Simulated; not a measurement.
# Ta2Rh2H8, a composed functional: a self-consistent calculation at fixed positions

Program: an electronic-structure code (development build), plane waves with its own PAW datasets. The cell is a known structure type with other elements put in, at an estimated volume. It was generated, and needn't be a real material.

## Input

Lengths are in Å, energies in eV and positions fractional. Keys for the starting density, mixing and convergence are left out.

```yaml
crystal:
  lattice:
    - [0.0, 4.6765, 0.0]
    - [4.6765, 0.0, 0.0]
    - [2.33825, 2.33825, -5.112199]
  atoms:
    - { symbol: Ta, position: [0.375, 0.125, 0.75] }
    - { symbol: Ta, position: [0.625, 0.875, 0.25] }
    - { symbol: Rh, position: [0.875, 0.625, 0.75] }
    - { symbol: Rh, position: [0.125, 0.375, 0.25] }
    - { symbol: H, position: [0.6367, 0.3026, 0.92] }
    - { symbol: H, position: [0.8026, 0.4433, 0.42] }
    - { symbol: H, position: [0.9433, 0.7774, 0.92] }
    - { symbol: H, position: [0.2774, 0.1367, 0.42] }
    - { symbol: H, position: [0.3633, 0.6974, 0.08] }
    - { symbol: H, position: [0.1974, 0.5567, 0.58] }
    - { symbol: H, position: [0.0567, 0.2226, 0.08] }
    - { symbol: H, position: [0.7226, 0.8633, 0.58] }
kpoints:
  mp_grid: { grid: [4, 4, 4], shift: [0.0, 0.0, 0.5] }
magnetization:
  spin_polarized: false
scf:
  occupations: { method: methfessel_paxton, width: 0.0923 }
  lower_state_search: "off"
hamiltonian:
  pseudopotentials: { kind: paw }
  xc: { exchange: r2scan, correlation: pbesol }
basis:
  ecutwfc: 500
```

## Result

- Free energy: -32884.8563 eV per cell, -2740.4047 eV per atom (its zero depends on the PAW datasets)
- Energy extrapolated to zero smearing: -32884.8571 eV per cell
- Valence electrons: 68
- k-points at the start of the run: 12
- Spin: not polarised

Electrons near each atom are the smooth valence density's integral over a sphere (radii in Å: Ta 1.40, Rh 1.40, H 0.66). The spheres may overlap, only waves up to 11 Å⁻¹ are summed, and the values aren't ionic charges.

| Atom | Electrons |
|---|---|
| Ta 1 | 10.72 |
| Ta 2 | 10.72 |
| Rh 3 | 16.70 |
| Rh 4 | 16.70 |
| H 5 | 0.74 |
| H 6 | 0.74 |
| H 7 | 0.74 |
| H 8 | 0.74 |
| H 9 | 0.74 |
| H 10 | 0.74 |
| H 11 | 0.74 |
| H 12 | 0.74 |

Long-wave Fourier components of the smooth valence density, as its integral over the cell times exp(-iG·r), in electrons:

| h k l | d, Å | Re | Im |
|---|---|---|---|
| 0 1 0 | 4.253 | -7.06 | 0.00 |
| 0 1 1 | 4.253 | -7.06 | 0.00 |
| 1 0 0 | 4.253 | 7.06 | 0.00 |
| 1 0 1 | 4.253 | -7.06 | 0.00 |
| 1 1 0 | 2.777 | -31.8 | 0.00 |
| 1 1 2 | 2.777 | 31.8 | 0.00 |
| 1 -1 1 | 2.777 | 31.8 | 0.00 |
| 1 -1 -1 | 2.777 | -31.8 | 0.00 |
| 0 1 2 | 2.754 | 6.83 | 0.00 |
| 0 1 -1 | 2.754 | 6.83 | 0.00 |
| 1 0 2 | 2.754 | -6.83 | 0.00 |
| 1 0 -1 | 2.754 | 6.83 | 0.00 |
| 0 0 2 | 2.556 | -26.2 | 0.00 |
| 0 2 1 | 2.338 | 23.0 | 0.00 |

This state isn't known to be the ground state.
